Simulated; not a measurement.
# C2CsInPt, r2SCAN: a self-consistent calculation at fixed positions

Program: an electronic-structure code (development build), plane waves with its own PAW datasets. The cell is a crystal's, with a point defect. It was generated, and needn't be a real material.

## Input

Lengths are in Å, energies in eV and positions fractional. Keys for the starting density, mixing and convergence are left out.

```yaml
crystal:
  lattice:
    - [5.346794, 0.001144, 0.005422]
    - [-2.672406, 4.640089, -0.01123]
    - [0.005036, -0.009136, 4.957976]
  atoms:
    - { symbol: C, position: [0.999018, 0.99931, 0.378966] }
    - { symbol: C, position: [0.003098, 0.00155, 0.621091] }
    - { symbol: Cs, position: [0.333886, 0.6635, 0.26905] }
    - { symbol: In, position: [0.669598, 0.331211, 0.732987] }
    - { symbol: Pt, position: [0.001418, 0.002843, 0.001642] }
kpoints:
  mp_grid: { grid: [4, 4, 4], shift: [0.0, 0.5, 0.0] }
magnetization:
  spin_polarized: false
scf:
  occupations: { method: gaussian, width: 0.0576 }
  lower_state_search: "off"
hamiltonian:
  pseudopotentials: { kind: paw }
  xc: r2scan
basis:
  ecutwfc: 500
```

## Result

- Free energy: -24336.2543 eV per cell, -4867.2509 eV per atom (its zero depends on the PAW datasets)
- Energy extrapolated to zero smearing: -24336.2543 eV per cell
- Valence electrons: 48
- k-points at the start of the run: 32
- Spin: not polarised

Electrons near each atom are the smooth valence density's integral over a sphere (radii in Å: C 1.06, Cs 1.40, In 1.40, Pt 1.40). The spheres may overlap, only waves up to 11 Å⁻¹ are summed, and the values aren't ionic charges.

| Atom | Electrons |
|---|---|
| C 1 | 4.64 |
| C 2 | 4.60 |
| Cs 3 | 6.72 |
| In 4 | 11.23 |
| Pt 5 | 17.54 |

Long-wave Fourier components of the smooth valence density, as its integral over the cell times exp(-iG·r), in electrons:

| h k l | d, Å | Re | Im |
|---|---|---|---|
| 0 0 1 | 4.958 | 8.27 | 4.27 |
| 0 1 0 | 4.641 | 13.3 | -4.32 |
| 1 0 0 | 4.634 | 13.5 | 3.85 |
| 1 -1 0 | 4.632 | 13.2 | -3.59 |
| 0 1 -1 | 3.394 | -1.56 | 2.44 |
| 1 -1 1 | 3.391 | 19.2 | -2.20 |
| 1 0 -1 | 3.385 | 19.3 | 1.78 |
| 1 0 1 | 3.385 | -1.54 | -2.74 |
| 0 1 1 | 3.382 | 19.3 | -2.06 |
| 1 -1 -1 | 3.379 | -1.42 | 3.19 |
| 1 1 0 | 2.678 | 22.7 | -0.30 |
| 1 -2 0 | 2.677 | 22.7 | -0.14 |
| 2 -1 0 | 2.673 | 22.7 | -0.44 |
| 0 0 2 | 2.479 | 1.26 | -1.07 |

This state isn't known to be the ground state.
